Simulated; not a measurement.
# Ag2LaNi2, a composed functional: a self-consistent calculation at fixed positions

Program: an electronic-structure code (development build), plane waves with its own PAW datasets. The cell is a known structure type with other elements put in, at an estimated volume. It was generated, and needn't be a real material.

## Input

Lengths are in Å, energies in eV and positions fractional. Keys for the starting density, mixing and convergence are left out.

```yaml
crystal:
  lattice:
    - [0.0, 4.063584, 0.0]
    - [4.063584, 0.0, 0.0]
    - [2.031792, 2.031792, -4.884008]
  atoms:
    - { symbol: Ag, position: [0.376, 0.376, 0.248] }
    - { symbol: Ag, position: [0.624, 0.624, 0.752] }
    - { symbol: La, position: [0.0, 0.0, 0.0] }
    - { symbol: Ni, position: [0.75, 0.25, 0.5] }
    - { symbol: Ni, position: [0.25, 0.75, 0.5] }
kpoints:
  mp_grid: { grid: [5, 5, 4], shift: [0.5, 0.5, 0.5] }
magnetization:
  spin_polarized: false
scf:
  occupations: { method: fermi_dirac, width: 0.012 }
  lower_state_search: "off"
hamiltonian:
  pseudopotentials: { kind: paw }
  xc: { exchange: r2scan, correlation: pbe }
basis:
  ecutwfc: 500
```

## Result

- Free energy: -33159.0042 eV per cell, -6631.8008 eV per atom (its zero depends on the PAW datasets)
- Energy extrapolated to zero smearing: -33159.0027 eV per cell
- Valence electrons: 85
- k-points at the start of the run: 30
- Spin: not polarised

Electrons near each atom are the smooth valence density's integral over a sphere (radii in Å: Ag 1.40, La 1.40, Ni 1.38). The spheres may overlap, only waves up to 11 Å⁻¹ are summed, and the values aren't ionic charges.

| Atom | Electrons |
|---|---|
| Ag 1 | 18.61 |
| Ag 2 | 18.61 |
| La 3 | 8.25 |
| Ni 4 | 17.89 |
| Ni 5 | 17.89 |

Long-wave Fourier components of the smooth valence density, as its integral over the cell times exp(-iG·r), in electrons:

| h k l | d, Å | Re | Im |
|---|---|---|---|
| 0 0 1 | 4.884 | -24.6 | 0.00 |
| 0 1 0 | 3.752 | -15.1 | 0.00 |
| 0 1 1 | 3.752 | -15.1 | 0.00 |
| 1 0 0 | 3.752 | -15.1 | 0.00 |
| 1 0 1 | 3.752 | -15.1 | 0.00 |
| 1 1 1 | 2.873 | 1.37 | 0.00 |
| 1 -1 0 | 2.873 | 1.37 | 0.00 |
| 0 1 2 | 2.541 | 18.0 | 0.00 |
| 0 1 -1 | 2.541 | 18.0 | 0.00 |
| 1 0 2 | 2.541 | 18.0 | 0.00 |
| 1 0 -1 | 2.541 | 18.0 | 0.00 |
| 1 1 0 | 2.477 | 27.6 | 0.00 |
| 1 1 2 | 2.477 | 27.6 | 0.00 |
| 1 -1 1 | 2.477 | 27.6 | 0.00 |

This state isn't known to be the ground state.
